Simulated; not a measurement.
# Tl2CdGeSe4, r2SCAN: a self-consistent calculation at fixed positions

Program: an electronic-structure code (development build), plane waves with its own PAW datasets. The cell is a known structure type with other elements put in, then strained and with its atoms displaced. It was generated, and needn't be a real material.

## Input

Lengths are in Å, energies in eV and positions fractional. Keys for the starting density, mixing and convergence are left out.

```yaml
crystal:
  lattice:
    - [-4.019771, 4.339555, 3.462457]
    - [4.136056, -4.125589, 3.346765]
    - [3.848521, 3.954339, -3.209039]
  atoms:
    - { symbol: Tl, position: [0.538222, 0.011822, 0.510368] }
    - { symbol: Tl, position: [0.047963, 0.5307, 0.509889] }
    - { symbol: Cd, position: [0.478462, 0.469445, 0.980477] }
    - { symbol: Ge, position: [0.973765, 0.968259, 0.998242] }
    - { symbol: Se, position: [0.006527, 0.975942, 0.358831] }
    - { symbol: Se, position: [0.033309, 0.407873, 0.998209] }
    - { symbol: Se, position: [0.583852, 0.593399, 0.647655] }
    - { symbol: Se, position: [0.404517, 0.075709, 0.025217] }
kpoints:
  mp_grid: { grid: [4, 4, 3], shift: [0.0, 0.0, 0.5] }
magnetization:
  spin_polarized: false
scf:
  occupations: { method: gaussian, width: 0.0137 }
  lower_state_search: "off"
hamiltonian:
  pseudopotentials: { kind: paw }
  xc: r2scan
basis:
  ecutwfc: 500
```

## Result

- Free energy: -57403.8182 eV per cell, -7175.4773 eV per atom (its zero depends on the PAW datasets)
- Energy extrapolated to zero smearing: -57403.8182 eV per cell
- Valence electrons: 124
- k-points at the start of the run: 26
- Spin: not polarised

Electrons near each atom are the smooth valence density's integral over a sphere (radii in Å: Tl 1.40, Cd 1.40, Ge 1.40, Se 1.40). The spheres may overlap, only waves up to 11 Å⁻¹ are summed, and the values aren't ionic charges.

| Atom | Electrons |
|---|---|
| Tl 1 | 11.18 |
| Tl 2 | 11.16 |
| Cd 3 | 18.67 |
| Ge 4 | 12.84 |
| Se 5 | 15.05 |
| Se 6 | 14.87 |
| Se 7 | 14.97 |
| Se 8 | 14.98 |

Long-wave Fourier components of the smooth valence density, as its integral over the cell times exp(-iG·r), in electrons:

| h k l | d, Å | Re | Im |
|---|---|---|---|
| 1 -1 0 | 5.872 | 20.2 | -2.82 |
| 0 0 1 | 5.621 | 19.3 | 1.89 |
| 1 0 0 | 5.423 | -1.36 | -5.36 |
| 0 1 0 | 5.268 | -2.08 | -3.95 |
| 0 1 -1 | 5.097 | -1.20 | 1.96 |
| 1 0 -1 | 5.083 | 2.74 | 6.15 |
| 1 -1 1 | 4.138 | 9.35 | -2.47 |
| 1 -1 -1 | 3.988 | 17.9 | -6.77 |
| 1 1 -1 | 3.398 | -3.90 | 4.30 |
| 2 -1 0 | 3.334 | -10.8 | 24.2 |
| 1 0 1 | 3.286 | -9.21 | -28.9 |
| 1 -2 0 | 3.227 | -0.20 | -30.8 |
| 1 -2 1 | 3.223 | -2.74 | -33.3 |
| 0 1 1 | 3.213 | -9.27 | -37.5 |

This state isn't known to be the ground state.
